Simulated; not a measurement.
# MnPt3Mo4N2, a composed functional: a self-consistent calculation at fixed positions

Program: an electronic-structure code (development build), plane waves with its own PAW datasets. The cell is a stack of two films. It was generated, and needn't be a real material.

## Input

Lengths are in Å, energies in eV and positions fractional. Keys for the starting density, mixing and convergence are left out.

```yaml
crystal:
  lattice:
    - [4.046006, 0.070658, 0.007]
    - [0.070658, 3.889291, 0.090614]
    - [0.01492, 0.19314, 8.522638]
  atoms:
    - { symbol: Mn, position: [0.959907, 0.085704, 0.128749] }
    - { symbol: Pt, position: [0.526756, 0.129745, 0.303595] }
    - { symbol: Pt, position: [0.487546, 0.613748, 0.095104] }
    - { symbol: Pt, position: [0.047478, 0.655117, 0.313566] }
    - { symbol: Mo, position: [0.227371, 0.837772, 0.600115] }
    - { symbol: Mo, position: [0.181078, 0.316547, 0.872765] }
    - { symbol: Mo, position: [0.672168, 0.830471, 0.868716] }
    - { symbol: Mo, position: [0.730736, 0.29114, 0.611698] }
    - { symbol: "N", position: [0.217996, 0.777193, 0.876075] }
    - { symbol: "N", position: [0.684234, 0.742817, 0.615039] }
kpoints:
  mp_grid: { grid: [5, 5, 2], shift: [0.5, 0.5, 0.0] }
magnetization:
  spin_polarized: false
scf:
  occupations: { method: gaussian, width: 0.0336 }
  lower_state_search: "off"
hamiltonian:
  pseudopotentials: { kind: paw }
  xc: { exchange: { b88: 0.1, rpw86: 0.9 }, correlation: pbesol }
basis:
  ecutwfc: 420
```

## Result

- Free energy: -62545.1918 eV per cell, -6254.5192 eV per atom (its zero depends on the PAW datasets)
- Energy extrapolated to zero smearing: -62545.1887 eV per cell
- Valence electrons: 135
- k-points at the start of the run: 26
- Spin: not polarised

Electrons near each atom are the smooth valence density's integral over a sphere (radii in Å: Mn 1.40, Pt 1.40, Mo 1.40, N 1.02). The spheres may overlap, only waves up to 11 Å⁻¹ are summed, and the values aren't ionic charges.

| Atom | Electrons |
|---|---|
| Mn 1 | 15.15 |
| Pt 2 | 17.21 |
| Pt 3 | 17.59 |
| Pt 4 | 17.20 |
| Mo 5 | 13.10 |
| Mo 6 | 13.45 |
| Mo 7 | 13.64 |
| Mo 8 | 13.36 |
| N 9 | 5.46 |
| N 10 | 5.44 |

Long-wave Fourier components of the smooth valence density, as its integral over the cell times exp(-iG·r), in electrons:

| h k l | d, Å | Re | Im |
|---|---|---|---|
| 0 0 1 | 8.516 | 8.89 | -10.1 |
| 0 0 2 | 4.258 | -11.6 | -5.97 |
| 1 0 0 | 4.044 | -3.20 | -0.15 |
| 0 1 0 | 3.884 | 5.73 | 9.90 |
| 1 0 1 | 3.656 | -2.12 | -4.43 |
| 1 0 -1 | 3.650 | -1.94 | -1.93 |
| 0 1 1 | 3.597 | -4.64 | 0.27 |
| 0 1 -1 | 3.474 | 0.36 | 2.76 |
| 0 1 2 | 2.938 | -5.29 | 1.96 |
| 1 0 2 | 2.936 | 6.54 | 1.44 |
| 1 0 -2 | 2.929 | -12.7 | -2.76 |
| 1 1 0 | 2.853 | 8.86 | 4.19 |
| 0 0 3 | 2.839 | 2.96 | 20.3 |
| 0 1 -2 | 2.806 | -2.99 | 5.22 |

This state isn't known to be the ground state.
